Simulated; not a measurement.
# ScV2O8K3, r2SCAN: a self-consistent calculation at fixed positions

Program: an electronic-structure code (development build), plane waves with its own PAW datasets. The cell is strained, with displaced atoms. It was generated, and needn't be a real material.

## Input

Lengths are in Å, energies in eV and positions fractional. Keys for the starting density, mixing and convergence are left out.

```yaml
crystal:
  lattice:
    - [5.72185345, 0.02299397, -0.02621434]
    - [-2.84101336, 4.95084906, 0.01080989]
    - [-0.03399523, -0.00344003, 7.45084032]
  atoms:
    - { symbol: Sc, position: [0.00407588, 0.00188024, 0.49797457] }
    - { symbol: V, position: [0.67118935, 0.33643367, 0.74802983] }
    - { symbol: V, position: [0.33430919, 0.66481648, 0.2544813] }
    - { symbol: O, position: [0.66589238, 0.32952597, 0.96449818] }
    - { symbol: O, position: [0.33112991, 0.66856082, 0.03459799] }
    - { symbol: O, position: [0.34268781, 0.17208508, 0.66482472] }
    - { symbol: O, position: [0.82925149, 0.16577972, 0.66554301] }
    - { symbol: O, position: [0.82827216, 0.65843193, 0.66559875] }
    - { symbol: O, position: [0.16522773, 0.33331315, 0.33419493] }
    - { symbol: O, position: [0.17137551, 0.83360185, 0.3342442] }
    - { symbol: O, position: [0.66041219, 0.83254771, 0.33451432] }
    - { symbol: K, position: [0.66293868, 0.32658066, 0.30770792] }
    - { symbol: K, position: [0.33316889, 0.65780817, 0.68859395] }
    - { symbol: K, position: [0.99775191, 0.00118494, 0.9976102] }
kpoints:
  mp_grid: { grid: [4, 4, 3], shift: [0.0, 0.0, 0.5] }
magnetization:
  spin_polarized: false
scf:
  occupations: { method: methfessel_paxton, width: 0.0172 }
  lower_state_search: "off"
hamiltonian:
  pseudopotentials: { kind: paw }
  xc: r2scan
total_charge: 2
basis:
  ecutwfc: 500
```

## Result

- Free energy: -17176.9659 eV per cell, -1226.9261 eV per atom (its zero depends on the PAW datasets)
- Energy extrapolated to zero smearing: -17176.9661 eV per cell
- Valence electrons: 110
- k-points at the start of the run: 26
- Spin: not polarised

Electrons near each atom are the smooth valence density's integral over a sphere (radii in Å: Sc 1.40, V 1.40, O 0.95, K 1.40). The spheres may overlap, only waves up to 11 Å⁻¹ are summed, and the values aren't ionic charges.

| Atom | Electrons |
|---|---|
| Sc 1 | 9.93 |
| V 2 | 14.91 |
| V 3 | 14.71 |
| O 4 | 5.66 |
| O 5 | 5.63 |
| O 6 | 5.66 |
| O 7 | 5.67 |
| O 8 | 5.69 |
| O 9 | 5.68 |
| O 10 | 5.67 |
| O 11 | 5.68 |
| K 12 | 7.85 |
| K 13 | 7.85 |
| K 14 | 7.78 |

Long-wave Fourier components of the smooth valence density, as its integral over the cell times exp(-iG·r), in electrons:

| h k l | d, Å | Re | Im |
|---|---|---|---|
| 0 0 1 | 7.451 | -14.3 | -0.06 |
| 1 0 0 | 4.974 | -2.76 | 0.09 |
| 0 1 0 | 4.962 | -2.60 | -0.71 |
| 1 -1 0 | 4.940 | -2.59 | 0.41 |
| 1 0 -1 | 4.153 | 10.9 | 0.26 |
| 0 1 -1 | 4.132 | -22.5 | 0.86 |
| 1 -1 -1 | 4.131 | -23.0 | -0.30 |
| 0 1 1 | 4.128 | 10.3 | -0.84 |
| 1 0 1 | 4.121 | -22.9 | 0.63 |
| 1 -1 1 | 4.103 | 10.0 | 0.09 |
| 0 0 2 | 3.725 | -19.6 | 0.47 |
| 1 0 -2 | 2.994 | 18.6 | -0.78 |
| 1 -1 -2 | 2.985 | 15.1 | -0.11 |
| 0 1 -2 | 2.980 | 15.6 | -0.58 |

This state isn't known to be the ground state.
